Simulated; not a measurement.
# Pt6Mo3, PBE: a self-consistent calculation at fixed positions

Program: an electronic-structure code (development build), plane waves with its own PAW datasets. The cell is a slab in vacuum. It was generated, and needn't be a real material.

## Input

Lengths are in Å, energies in eV and positions fractional. Keys for the starting density, mixing and convergence are left out.

```yaml
crystal:
  lattice:
    - [4.027638, 0.0, 0.0]
    - [-1.787648, 6.029616, 0.0]
    - [0.0, 0.0, 21.12649299]
  atoms:
    - { symbol: Pt, position: [0.278734, 0.519195, 0.40340207] }
    - { symbol: Pt, position: [0.099003, 0.216987, 0.5035826] }
    - { symbol: Pt, position: [0.930901, 0.863156, 0.59766157] }
    - { symbol: Pt, position: [0.587465, 0.163707, 0.40233843] }
    - { symbol: Pt, position: [0.431253, 0.840647, 0.48813239] }
    - { symbol: Pt, position: [0.245085, 0.517524, 0.59506824] }
    - { symbol: Mo, position: [0.913182, 0.852793, 0.40607265], spin: 2.0 }
    - { symbol: Mo, position: [0.753951, 0.498193, 0.49892711], spin: 2.0 }
    - { symbol: Mo, position: [0.606186, 0.202323, 0.59415463], spin: 2.0 }
kpoints:
  mp_grid: { grid: [5, 3, 1], shift: [0.0, 0.0, 0.0] }
magnetization:
  spin_polarized: true
scf:
  occupations: { method: fermi_dirac }
hamiltonian:
  pseudopotentials: { kind: paw }
  xc: pbe
efield:
  axis: 3
  dipole_correction: true
basis:
  ecutwfc: 420
```

## Result

- Free energy: -90000.4467 eV per cell, -10000.0496 eV per atom (its zero depends on the PAW datasets)
- Energy extrapolated to zero smearing: -90000.2499 eV per cell
- Valence electrons: 150
- k-points at the start of the run: 8
- Spin: collinear
- Total spin moment of the cell: about 1.2 μB

Electrons near each atom are the smooth valence density's integral over a sphere (radii in Å: Pt 1.40, Mo 1.40). The spheres may overlap, only waves up to 11 Å⁻¹ are summed, and the values aren't ionic charges. The spin moments are the program's own, from other spheres that don't overlap.

| Atom | Electrons | Spin moment, μB |
|---|---|---|
| Pt 1 | 16.88 | -0.02 |
| Pt 2 | 17.08 | 0.01 |
| Pt 3 | 16.74 | 0.02 |
| Pt 4 | 16.87 | 0.01 |
| Pt 5 | 17.01 | 0.00 |
| Pt 6 | 16.88 | 0.02 |
| Mo 7 | 12.41 | 0.43 |
| Mo 8 | 12.58 | -0.07 |
| Mo 9 | 12.36 | 0.48 |

Long-wave Fourier components of the smooth valence density, as its integral over the cell times exp(-iG·r), in electrons:

| h k l | d, Å | Re | Im |
|---|---|---|---|
| 0 0 1 | 21.127 | -131 | -1.14 |
| 0 0 2 | 10.563 | 81.4 | 2.05 |
| 0 0 3 | 7.042 | -23.3 | -2.64 |
| 0 1 0 | 6.030 | -2.45 | -2.05 |
| 0 1 1 | 5.798 | 0.26 | 0.99 |
| 0 1 -1 | 5.798 | 3.85 | 3.20 |
| 0 0 4 | 5.282 | -21.0 | 2.97 |
| 0 1 2 | 5.237 | 1.08 | -0.17 |
| 0 1 -2 | 5.237 | -3.15 | -4.27 |
| 0 1 3 | 4.580 | -0.57 | -0.31 |
| 0 1 -3 | 4.580 | 0.07 | 5.08 |
| 0 0 5 | 4.225 | 38.0 | -3.20 |
| 0 1 4 | 3.973 | -1.71 | 0.43 |
| 0 1 -4 | 3.973 | 4.39 | -5.49 |

This state isn't known to be the ground state.
